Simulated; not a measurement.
# Y2Cl2Mo2O8, PBE: a self-consistent calculation at fixed positions

Program: an electronic-structure code (development build), plane waves with its own PAW datasets. The cell is a slab in vacuum. It was generated, and needn't be a real material.

## Input

Lengths are in Å, energies in eV and positions fractional. Keys for the starting density, mixing and convergence are left out.

```yaml
crystal:
  lattice:
    - [6.961528, 0.0, 0.0]
    - [1.410067, 6.320668, 0.0]
    - [0.0, 0.0, 14.676296]
  atoms:
    - { symbol: "Y", position: [0.89503, 0.233911, 0.020036] }
    - { symbol: "Y", position: [0.201981, 0.956305, 0.248498] }
    - { symbol: Cl, position: [0.37665, 0.24882, 0.341294] }
    - { symbol: Cl, position: [0.898584, 0.228856, 0.335355] }
    - { symbol: Mo, position: [0.300358, 0.422219, 0.077705] }
    - { symbol: Mo, position: [0.812449, 0.774522, 0.184805] }
    - { symbol: O, position: [0.544761, 0.346888, 0.050507] }
    - { symbol: O, position: [0.551489, 0.856956, 0.218909] }
    - { symbol: O, position: [0.83935, 0.539446, 0.117619] }
    - { symbol: O, position: [0.258493, 0.651894, 0.153996] }
    - { symbol: O, position: [0.952037, 0.7222, 0.292739] }
    - { symbol: O, position: [0.204307, 0.199322, 0.127345] }
    - { symbol: O, position: [0.301967, 0.77419, 0.388141] }
    - { symbol: O, position: [0.900324, 0.984044, 0.1382] }
kpoints:
  mp_grid: { grid: [3, 3, 1], shift: [0.5, 0.5, 0.0] }
magnetization:
  spin_polarized: false
scf:
  occupations: { method: fermi_dirac }
  lower_state_search: "off"
hamiltonian:
  pseudopotentials: { kind: paw }
  xc: pbe
basis:
  ecutwfc: 420
```

## Result

- Free energy: -24309.1210 eV per cell, -1736.3658 eV per atom (its zero depends on the PAW datasets)
- Energy extrapolated to zero smearing: -24308.9324 eV per cell
- Valence electrons: 112
- k-points at the start of the run: 5
- Spin: not polarised

Electrons near each atom are the smooth valence density's integral over a sphere (radii in Å: Y 1.40, Cl 1.28, Mo 1.40, O 0.95). The spheres may overlap, only waves up to 11 Å⁻¹ are summed, and the values aren't ionic charges.

| Atom | Electrons |
|---|---|
| Y 1 | 8.61 |
| Y 2 | 8.72 |
| Cl 3 | 6.01 |
| Cl 4 | 6.07 |
| Mo 5 | 13.58 |
| Mo 6 | 14.02 |
| O 7 | 5.76 |
| O 8 | 5.62 |
| O 9 | 5.70 |
| O 10 | 5.63 |
| O 11 | 5.54 |
| O 12 | 5.64 |
| O 13 | 5.22 |
| O 14 | 5.79 |

Long-wave Fourier components of the smooth valence density, as its integral over the cell times exp(-iG·r), in electrons:

| h k l | d, Å | Re | Im |
|---|---|---|---|
| 0 0 1 | 14.676 | 36.5 | -77.4 |
| 0 0 2 | 7.338 | -14.7 | -30.0 |
| 1 0 0 | 6.795 | 12.7 | -7.67 |
| 0 1 0 | 6.321 | 0.05 | 0.02 |
| 1 0 1 | 6.166 | -0.60 | -5.87 |
| 1 0 -1 | 6.166 | 10.6 | 14.0 |
| 0 1 1 | 5.805 | 0.29 | -18.3 |
| 0 1 -1 | 5.805 | -23.8 | -4.18 |
| 1 1 0 | 5.231 | 0.55 | 6.48 |
| 1 0 2 | 4.986 | -2.23 | -5.27 |
| 1 0 -2 | 4.986 | -10.0 | 2.91 |
| 1 1 1 | 4.927 | 3.36 | 13.8 |
| 1 1 -1 | 4.927 | -4.88 | 2.66 |
| 0 0 3 | 4.892 | -1.58 | -16.3 |

This state isn't known to be the ground state.
